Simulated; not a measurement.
# C2O8Mn2, PBEsol: a self-consistent calculation at fixed positions

Program: an electronic-structure code (development build), plane waves with its own PAW datasets. The cell is a known structure type with other elements put in, at an estimated volume. It was generated, and needn't be a real material.

## Input

Lengths are in Å, energies in eV and positions fractional. Keys for the starting density, mixing and convergence are left out.

```yaml
crystal:
  lattice:
    - [2.47160729, 3.77568759, 0.0]
    - [2.47160729, -3.77568759, 0.0]
    - [0.0, 0.0, -6.42702249]
  atoms:
    - { symbol: C, position: [0.35, 0.65, 0.75] }
    - { symbol: C, position: [0.65, 0.35, 0.25] }
    - { symbol: O, position: [0.25, 0.75, 0.942] }
    - { symbol: O, position: [0.75, 0.25, 0.442] }
    - { symbol: O, position: [0.75, 0.25, 0.058] }
    - { symbol: O, position: [0.25, 0.75, 0.558] }
    - { symbol: Mn, position: [0.0, 0.0, 0.0] }
    - { symbol: Mn, position: [0.0, 0.0, 0.5] }
    - { symbol: O, position: [0.719, 0.781, 0.75] }
    - { symbol: O, position: [0.281, 0.219, 0.25] }
    - { symbol: O, position: [0.781, 0.719, 0.25] }
    - { symbol: O, position: [0.219, 0.281, 0.75] }
kpoints:
  mp_grid: { grid: [4, 4, 3], shift: [0.5, 0.5, 0.0] }
magnetization:
  spin_polarized: false
scf:
  occupations: { method: fermi_dirac }
  lower_state_search: "off"
hamiltonian:
  pseudopotentials: { kind: paw }
  xc: pbesol
basis:
  ecutwfc: 420
```

## Result

- Free energy: -12708.4093 eV per cell, -1059.0341 eV per atom (its zero depends on the PAW datasets)
- Energy extrapolated to zero smearing: -12708.1851 eV per cell
- Valence electrons: 86
- k-points at the start of the run: 12
- Spin: not polarised

Electrons near each atom are the smooth valence density's integral over a sphere (radii in Å: C 1.06, O 0.95, Mn 1.40). The spheres may overlap, only waves up to 11 Å⁻¹ are summed, and the values aren't ionic charges.

| Atom | Electrons |
|---|---|
| C 1 | 4.61 |
| C 2 | 4.61 |
| O 3 | 5.69 |
| O 4 | 5.69 |
| O 5 | 5.69 |
| O 6 | 5.69 |
| Mn 7 | 14.97 |
| Mn 8 | 14.97 |
| O 9 | 5.65 |
| O 10 | 5.65 |
| O 11 | 5.65 |
| O 12 | 5.65 |

Long-wave Fourier components of the smooth valence density, as its integral over the cell times exp(-iG·r), in electrons:

| h k l | d, Å | Re | Im |
|---|---|---|---|
| 0 1 0 | 4.136 | 20.7 | 0.00 |
| 1 0 0 | 4.136 | 20.7 | 0.00 |
| 1 -1 0 | 3.776 | 19.8 | 0.00 |
| 0 1 1 | 3.478 | -10.3 | 0.00 |
| 0 1 -1 | 3.478 | 10.3 | 0.00 |
| 1 0 1 | 3.478 | 10.3 | 0.00 |
| 1 0 -1 | 3.478 | -10.3 | 0.00 |
| 1 -1 1 | 3.256 | -10.8 | 0.00 |
| 1 -1 -1 | 3.256 | 10.8 | 0.00 |
| 0 0 2 | 3.213 | 12.4 | 0.00 |
| 0 1 2 | 2.538 | 20.1 | 0.00 |
| 0 1 -2 | 2.538 | 20.1 | 0.00 |
| 1 0 2 | 2.538 | 20.1 | 0.00 |
| 1 0 -2 | 2.538 | 20.1 | 0.00 |

This state isn't known to be the ground state.
